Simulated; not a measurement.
# Sn2Ba2Zn2, r2SCAN: a self-consistent calculation at fixed positions

Program: an electronic-structure code (development build), plane waves with its own PAW datasets. The cell is strained, with displaced atoms. It was generated, and needn't be a real material.

## Input

Lengths are in Å, energies in eV and positions fractional. Keys for the starting density, mixing and convergence are left out.

```yaml
crystal:
  lattice:
    - [2.414214, 4.0872, 0.002039]
    - [-2.333994, 4.040885, -0.001418]
    - [0.007241, 0.000751, 9.847949]
  atoms:
    - { symbol: Sn, position: [0.343876, 0.337362, 0.244368] }
    - { symbol: Sn, position: [0.664109, 0.659036, 0.753252] }
    - { symbol: Ba, position: [0.015405, 0.980759, 0.000997] }
    - { symbol: Ba, position: [0.979095, 0.010497, 0.49969] }
    - { symbol: Zn, position: [0.338004, 0.344699, 0.745641] }
    - { symbol: Zn, position: [0.6737, 0.64944, 0.244332] }
kpoints:
  mp_grid: { grid: [4, 5, 2], shift: [0.5, 0.5, 0.5] }
magnetization:
  spin_polarized: false
scf:
  occupations: { method: fermi_dirac }
  lower_state_search: "off"
hamiltonian:
  pseudopotentials: { kind: paw }
  xc: r2scan
basis:
  ecutwfc: 500
```

## Result

- Free energy: -30661.3460 eV per cell, -5110.2243 eV per atom (its zero depends on the PAW datasets)
- Energy extrapolated to zero smearing: -30661.3257 eV per cell
- Valence electrons: 72
- k-points at the start of the run: 20
- Spin: not polarised

Electrons near each atom are the smooth valence density's integral over a sphere (radii in Å: Sn 1.40, Ba 1.40, Zn 1.40). The spheres may overlap, only waves up to 11 Å⁻¹ are summed, and the values aren't ionic charges.

| Atom | Electrons |
|---|---|
| Sn 1 | 12.36 |
| Sn 2 | 12.35 |
| Ba 3 | 7.36 |
| Ba 4 | 7.35 |
| Zn 5 | 11.20 |
| Zn 6 | 11.20 |

Long-wave Fourier components of the smooth valence density, as the integral over the cell of the density times exp(-iG·r), in electrons:

| h k l | d, Å | Re | Im |
|---|---|---|---|
| 0 0 1 | 9.848 | 0.84 | -0.06 |
| 0 0 2 | 4.924 | -30.5 | -1.70 |
| 1 0 0 | 4.135 | -10.1 | 0.82 |
| 0 1 0 | 4.065 | -11.6 | -0.04 |
| 1 1 0 | 4.064 | -6.62 | 0.75 |
| 1 0 1 | 3.814 | -0.51 | -0.93 |
| 1 0 -1 | 3.811 | -0.09 | -0.47 |
| 0 1 -1 | 3.759 | 0.81 | 1.20 |
| 1 1 1 | 3.756 | 0.36 | -0.57 |
| 1 1 -1 | 3.756 | -0.88 | -0.63 |
| 0 1 1 | 3.756 | -1.53 | 1.31 |
| 0 0 3 | 3.283 | -1.66 | -0.15 |
| 1 0 2 | 3.168 | 24.4 | 0.23 |
| 1 0 -2 | 3.164 | 25.8 | -1.08 |

This state isn't known to be the ground state.
